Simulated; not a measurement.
# Li4Zn2Sn2Se8, a composed functional: a self-consistent calculation at fixed positions

Program: an electronic-structure code (development build), plane waves with its own PAW datasets. The cell matches entry 7035178 of the Crystallography Open Database, at 0.973 times its volume per atom.

## Input

Lengths are in Å, energies in eV and positions fractional. Keys for the starting density, mixing and convergence are left out.

```yaml
crystal:
  lattice:
    - [6.625033, 0.0, 0.0]
    - [0.0, 6.967444, 0.0]
    - [-0.007195, 0.0, 8.248983]
  atoms:
    - { symbol: Li, position: [0.375, 0.159, 0.358] }
    - { symbol: Li, position: [0.875, 0.841, 0.858] }
    - { symbol: Li, position: [0.371, 0.6693, 0.092] }
    - { symbol: Li, position: [0.871, 0.3307, 0.592] }
    - { symbol: Zn, position: [0.36664, 0.67509, 0.61002] }
    - { symbol: Zn, position: [0.86664, 0.32491, 0.11002] }
    - { symbol: Sn, position: [0.86643, 0.82667, 0.35889] }
    - { symbol: Sn, position: [0.36643, 0.17333, 0.85889] }
    - { symbol: Se, position: [0.48956, 0.8181, 0.36109] }
    - { symbol: Se, position: [0.98956, 0.1819, 0.86109] }
    - { symbol: Se, position: [0.48933, 0.343, 0.61073] }
    - { symbol: Se, position: [0.98933, 0.657, 0.11073] }
    - { symbol: Se, position: [0.48955, 0.83501, 0.8544] }
    - { symbol: Se, position: [0.98955, 0.16499, 0.3544] }
    - { symbol: Se, position: [0.997, 0.67102, 0.60871] }
    - { symbol: Se, position: [0.497, 0.32898, 0.10871] }
kpoints:
  mp_grid: { grid: [3, 3, 3], shift: [0.0, 0.0, 0.5] }
magnetization:
  spin_polarized: false
scf:
  occupations: { method: fermi_dirac }
  lower_state_search: "off"
hamiltonian:
  pseudopotentials: { kind: paw }
  xc: { exchange: { b88: 0.61, rpw86: 0.39 }, correlation: pbe }
basis:
  ecutwfc: 420
```

## Result

- Free energy: -63529.8416 eV per cell, -3970.6151 eV per atom (its zero depends on the PAW datasets)
- Energy extrapolated to zero smearing: -63529.8415 eV per cell
- Valence electrons: 192
- k-points at the start of the run: 10
- Spin: not polarised

Electrons near each atom are the smooth valence density's integral over a sphere (radii in Å: Li 1.40, Zn 1.40, Sn 1.40, Se 1.40). The spheres may overlap, only waves up to 11 Å⁻¹ are summed, and the values aren't ionic charges.

| Atom | Electrons |
|---|---|
| Li 1 | 2.82 |
| Li 2 | 2.82 |
| Li 3 | 2.87 |
| Li 4 | 2.87 |
| Zn 5 | 11.36 |
| Zn 6 | 11.36 |
| Sn 7 | 12.39 |
| Sn 8 | 12.39 |
| Se 9 | 15.13 |
| Se 10 | 15.13 |
| Se 11 | 15.12 |
| Se 12 | 15.12 |
| Se 13 | 15.13 |
| Se 14 | 15.13 |
| Se 15 | 15.13 |
| Se 16 | 15.13 |

Long-wave Fourier components of the smooth valence density, as the integral over the cell of the density times exp(-iG·r), in electrons:

| h k l | d, Å | Re | Im |
|---|---|---|---|
| 0 1 0 | 6.967 | -1.39 | 0.00 |
| 0 1 1 | 5.323 | 2.64 | -23.7 |
| 0 1 -1 | 5.323 | -2.64 | -23.7 |
| 1 0 -1 | 5.168 | -17.8 | 18.6 |
| 1 0 1 | 5.163 | 20.3 | -15.2 |
| 1 1 0 | 4.801 | 0.53 | -0.86 |
| 1 -1 0 | 4.801 | -0.53 | 0.86 |
| 1 1 -1 | 4.151 | -9.13 | -6.37 |
| 1 -1 -1 | 4.151 | -9.13 | -6.37 |
| 1 1 1 | 4.148 | -8.16 | -9.18 |
| 1 -1 1 | 4.148 | -8.16 | -9.18 |
| 0 0 2 | 4.125 | -0.81 | 0.49 |
| 0 1 2 | 3.549 | -14.1 | 66.5 |
| 0 1 -2 | 3.549 | -14.1 | -66.5 |

This state isn't known to be the ground state.
